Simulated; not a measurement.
# Sr2F2Bi2S4, RPBE: a self-consistent calculation at fixed positions

Program: an electronic-structure code (development build), plane waves with its own PAW datasets. The cell matches entry 4336114 of the Crystallography Open Database, at 1.026 times its volume per atom.

## Input

Lengths are in Å, energies in eV and positions fractional. Keys for the starting density, mixing and convergence are left out.

```yaml
crystal:
  lattice:
    - [4.11408, 0.0, 0.0]
    - [0.0, 4.11408, 0.0]
    - [0.0, 0.0, 13.932803]
  atoms:
    - { symbol: Sr, position: [0.25, 0.25, 0.1025] }
    - { symbol: Sr, position: [0.75, 0.75, 0.8975] }
    - { symbol: F, position: [0.75, 0.25, 0.0] }
    - { symbol: F, position: [0.25, 0.75, 0.0] }
    - { symbol: Bi, position: [0.25, 0.25, 0.6286] }
    - { symbol: Bi, position: [0.75, 0.75, 0.3714] }
    - { symbol: S, position: [0.25, 0.25, 0.379] }
    - { symbol: S, position: [0.75, 0.75, 0.621] }
    - { symbol: S, position: [0.25, 0.25, 0.811] }
    - { symbol: S, position: [0.75, 0.75, 0.189] }
kpoints:
  mp_grid: { grid: [5, 5, 2], shift: [0.5, 0.5, 0.0] }
magnetization:
  spin_polarized: false
scf:
  occupations: { method: fermi_dirac }
  lower_state_search: "off"
hamiltonian:
  pseudopotentials: { kind: paw }
  xc: rpbe
basis:
  ecutwfc: 420
```

## Result

- Free energy: -37181.3121 eV per cell, -3718.1312 eV per atom (its zero depends on the PAW datasets)
- Energy extrapolated to zero smearing: -37181.3116 eV per cell
- Valence electrons: 88
- k-points at the start of the run: 12
- Spin: not polarised

Electrons near each atom are the smooth valence density's integral over a sphere (radii in Å: Sr 1.40, F 0.96, Bi 1.40, S 1.32). The spheres may overlap, only waves up to 11 Å⁻¹ are summed, and the values aren't ionic charges.

| Atom | Electrons |
|---|---|
| Sr 1 | 8.02 |
| Sr 2 | 8.02 |
| F 3 | 6.74 |
| F 4 | 6.74 |
| Bi 5 | 12.61 |
| Bi 6 | 12.61 |
| S 7 | 5.23 |
| S 8 | 5.23 |
| S 9 | 5.34 |
| S 10 | 5.34 |

Long-wave Fourier components of the smooth valence density, as its integral over the cell times exp(-iG·r), in electrons:

| h k l | d, Å | Re | Im |
|---|---|---|---|
| 0 0 1 | 13.933 | 5.15 | 0.00 |
| 0 0 2 | 6.966 | 9.88 | 0.00 |
| 0 0 3 | 4.644 | 22.0 | 0.00 |
| 0 1 1 | 3.946 | 8.92 | 0.00 |
| 0 1 -1 | 3.946 | -8.92 | 0.00 |
| 1 0 1 | 3.946 | 8.92 | 0.00 |
| 1 0 -1 | 3.946 | -8.92 | 0.00 |
| 0 1 2 | 3.542 | -17.4 | 0.00 |
| 0 1 -2 | 3.542 | 17.4 | 0.00 |
| 1 0 2 | 3.542 | -17.4 | 0.00 |
| 1 0 -2 | 3.542 | 17.4 | 0.00 |
| 0 0 4 | 3.483 | -21.3 | 0.00 |
| 0 1 3 | 3.080 | -4.92 | 0.00 |
| 0 1 -3 | 3.080 | 4.92 | 0.00 |

This state isn't known to be the ground state.
